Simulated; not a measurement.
# SrP2F2, PBE: a self-consistent calculation at fixed positions

Program: an electronic-structure code (development build), plane waves with its own PAW datasets. The cell is a known structure type with other elements put in, at an estimated volume. It was generated, and needn't be a real material.

## Input

Lengths are in Å, energies in eV and positions fractional. Keys for the starting density, mixing and convergence are left out.

```yaml
crystal:
  lattice:
    - [0.0, 3.850838, 0.0]
    - [3.850838, 0.0, 0.0]
    - [1.925419, 1.925419, -6.337259]
  atoms:
    - { symbol: Sr, position: [0.0, 0.0, 0.0] }
    - { symbol: P, position: [0.3607, 0.3607, 0.2786] }
    - { symbol: P, position: [0.6393, 0.6393, 0.7214] }
    - { symbol: F, position: [0.75, 0.25, 0.5] }
    - { symbol: F, position: [0.25, 0.75, 0.5] }
kpoints:
  mp_grid: { grid: [5, 5, 3], shift: [0.5, 0.5, 0.5] }
magnetization:
  spin_polarized: false
scf:
  occupations: { method: fermi_dirac }
  lower_state_search: "off"
hamiltonian:
  pseudopotentials: { kind: paw }
  xc: pbe
basis:
  ecutwfc: 420
```

## Result

- Free energy: -6668.0561 eV per cell, -1333.6112 eV per atom (its zero depends on the PAW datasets)
- Energy extrapolated to zero smearing: -6667.9346 eV per cell
- Valence electrons: 34
- k-points at the start of the run: 24
- Spin: not polarised

Electrons near each atom are the smooth valence density's integral over a sphere (radii in Å: Sr 1.40, P 1.39, F 0.96). The spheres may overlap, only waves up to 11 Å⁻¹ are summed, and the values aren't ionic charges.

| Atom | Electrons |
|---|---|
| Sr 1 | 8.04 |
| P 2 | 3.92 |
| P 3 | 3.92 |
| F 4 | 6.58 |
| F 5 | 6.58 |

Long-wave Fourier components of the smooth valence density, as its integral over the cell times exp(-iG·r), in electrons:

| h k l | d, Å | Re | Im |
|---|---|---|---|
| 0 0 1 | 6.337 | -6.61 | 0.00 |
| 0 1 0 | 3.684 | 2.49 | 0.00 |
| 0 1 1 | 3.684 | 2.49 | 0.00 |
| 1 0 0 | 3.684 | 2.49 | 0.00 |
| 1 0 1 | 3.684 | 2.49 | 0.00 |
| 0 0 2 | 3.169 | 12.5 | 0.00 |
| 0 1 2 | 2.846 | 6.77 | 0.00 |
| 0 1 -1 | 2.846 | 6.77 | 0.00 |
| 1 0 2 | 2.846 | 6.77 | 0.00 |
| 1 0 -1 | 2.846 | 6.77 | 0.00 |
| 1 1 1 | 2.723 | -3.71 | 0.00 |
| 1 -1 0 | 2.723 | -3.71 | 0.00 |
| 1 1 0 | 2.502 | 13.1 | 0.00 |
| 1 1 2 | 2.502 | 13.1 | 0.00 |

This state isn't known to be the ground state.
